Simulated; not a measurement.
# AgHo, PBE: a self-consistent calculation at fixed positions

Program: an electronic-structure code (development build), plane waves with its own PAW datasets. The cell is a known structure type with other elements put in, at an estimated volume. It was generated, and needn't be a real material.

## Input

Lengths are in Å, energies in eV and positions fractional. Keys for the starting density, mixing and convergence are left out.

```yaml
crystal:
  lattice:
    - [3.606657, 0.0, 0.0]
    - [0.0, 3.606657, 0.0]
    - [0.0, 0.0, 3.606657]
  atoms:
    - { symbol: Ag, position: [0.0, 0.0, 0.0] }
    - { symbol: Ho, position: [0.5, 0.5, 0.5] }
kpoints:
  mp_grid: { grid: [5, 5, 5], shift: [0.0, 0.0, 0.0] }
magnetization:
  spin_polarized: false
scf:
  occupations: { method: fermi_dirac }
  lower_state_search: "off"
hamiltonian:
  pseudopotentials: { kind: paw }
  xc: pbe
basis:
  ecutwfc: 420
```

## Result

- Free energy: -18908.2670 eV per cell, -9454.1335 eV per atom (its zero depends on the PAW datasets)
- Energy extrapolated to zero smearing: -18907.9173 eV per cell
- Valence electrons: 40
- k-points at the start of the run: 10
- Spin: not polarised

Electrons near each atom are the smooth valence density's integral over a sphere (radii in Å: Ag 1.40, Ho 1.40). The spheres may overlap, only waves up to 11 Å⁻¹ are summed, and the values aren't ionic charges.

| Atom | Electrons |
|---|---|
| Ag 1 | 18.15 |
| Ho 2 | 18.94 |

Long-wave Fourier components of the smooth valence density, as its integral over the cell times exp(-iG·r), in electrons:

| h k l | d, Å | Re | Im |
|---|---|---|---|
| 0 0 1 | 3.607 | -0.95 | 0.00 |
| 0 1 0 | 3.607 | -0.95 | 0.00 |
| 1 0 0 | 3.607 | -0.95 | 0.00 |
| 0 1 1 | 2.550 | 23.0 | 0.00 |
| 0 1 -1 | 2.550 | 23.0 | 0.00 |
| 1 0 1 | 2.550 | 23.0 | 0.00 |
| 1 0 -1 | 2.550 | 23.0 | 0.00 |
| 1 1 0 | 2.550 | 23.0 | 0.00 |
| 1 -1 0 | 2.550 | 23.0 | 0.00 |
| 1 1 1 | 2.082 | -1.23 | 0.00 |
| 1 1 -1 | 2.082 | -1.23 | 0.00 |
| 1 -1 1 | 2.082 | -1.23 | 0.00 |
| 1 -1 -1 | 2.082 | -1.23 | 0.00 |
| 0 0 2 | 1.803 | 15.4 | 0.00 |

This state isn't known to be the ground state.
